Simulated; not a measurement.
# Os2PrSi2, a composed functional: a self-consistent calculation at fixed positions

Program: an electronic-structure code (development build), plane waves with its own PAW datasets. The cell is a known structure type with other elements put in, at an estimated volume. It was generated, and needn't be a real material.

## Input

Lengths are in Å, energies in eV and positions fractional. Keys for the starting density, mixing and convergence are left out.

```yaml
crystal:
  lattice:
    - [0.0, 4.199199, 0.0]
    - [4.199199, 0.0, 0.0]
    - [2.099599, 2.099599, -4.87907]
  atoms:
    - { symbol: Os, position: [0.75, 0.25, 0.5] }
    - { symbol: Os, position: [0.25, 0.75, 0.5] }
    - { symbol: Pr, position: [0.0, 0.0, 0.0] }
    - { symbol: Si, position: [0.375, 0.375, 0.25] }
    - { symbol: Si, position: [0.625, 0.625, 0.75] }
kpoints:
  mp_grid: { grid: [3, 3, 2], shift: [0, 0, 0] }
magnetization:
  spin_polarized: false
scf:
  occupations: { method: fermi_dirac, width: 0.0196 }
hamiltonian:
  pseudopotentials: { kind: paw }
  xc: { preset: r2scan0, exx: 0.097 }
basis:
  ecutwfc: 500
```

## Result

The hybrid ran on the mesh above. Its free energy and density were then corrected to a 5×5×4 mesh, by adding the change that an r2SCAN run showed between the two meshes.

- Free energy: -31020.4323 eV per cell, -6204.0865 eV per atom (its zero depends on the PAW datasets)
- Valence electrons: 53
- Spin: not polarised

Electrons near each atom are the smooth valence density's integral over a sphere (radii in Å: Os 1.40, Pr 1.40, Si 1.40). The spheres may overlap, only waves up to 11 Å⁻¹ are summed, and the values aren't ionic charges.

| Atom | Electrons |
|---|---|
| Os 1 | 15.10 |
| Os 2 | 15.10 |
| Pr 3 | 10.38 |
| Si 4 | 4.02 |
| Si 5 | 4.02 |

Long-wave Fourier components of the smooth valence density, as its integral over the cell times exp(-iG·r), in electrons:

| h k l | d, Å | Re | Im |
|---|---|---|---|
| 0 0 1 | 4.879 | -16.6 | 0.00 |
| 0 1 0 | 3.857 | 4.87 | 0.00 |
| 1 0 0 | 3.857 | 4.88 | 0.00 |
| 0 1 1 | 3.857 | 4.86 | 0.00 |
| 1 0 1 | 3.857 | 4.87 | 0.00 |
| 1 1 1 | 2.969 | -10.6 | 0.00 |
| 1 -1 0 | 2.969 | -10.5 | 0.00 |
| 0 1 -1 | 2.571 | 5.18 | 0.00 |
| 1 0 -1 | 2.571 | 5.20 | 0.00 |
| 0 1 2 | 2.571 | 5.16 | 0.00 |
| 1 0 2 | 2.571 | 5.20 | 0.00 |
| 1 1 0 | 2.537 | 19.0 | 0.00 |
| 1 1 2 | 2.537 | 19.0 | 0.00 |
| 1 -1 1 | 2.537 | 19.0 | 0.00 |

This state isn't known to be the ground state.
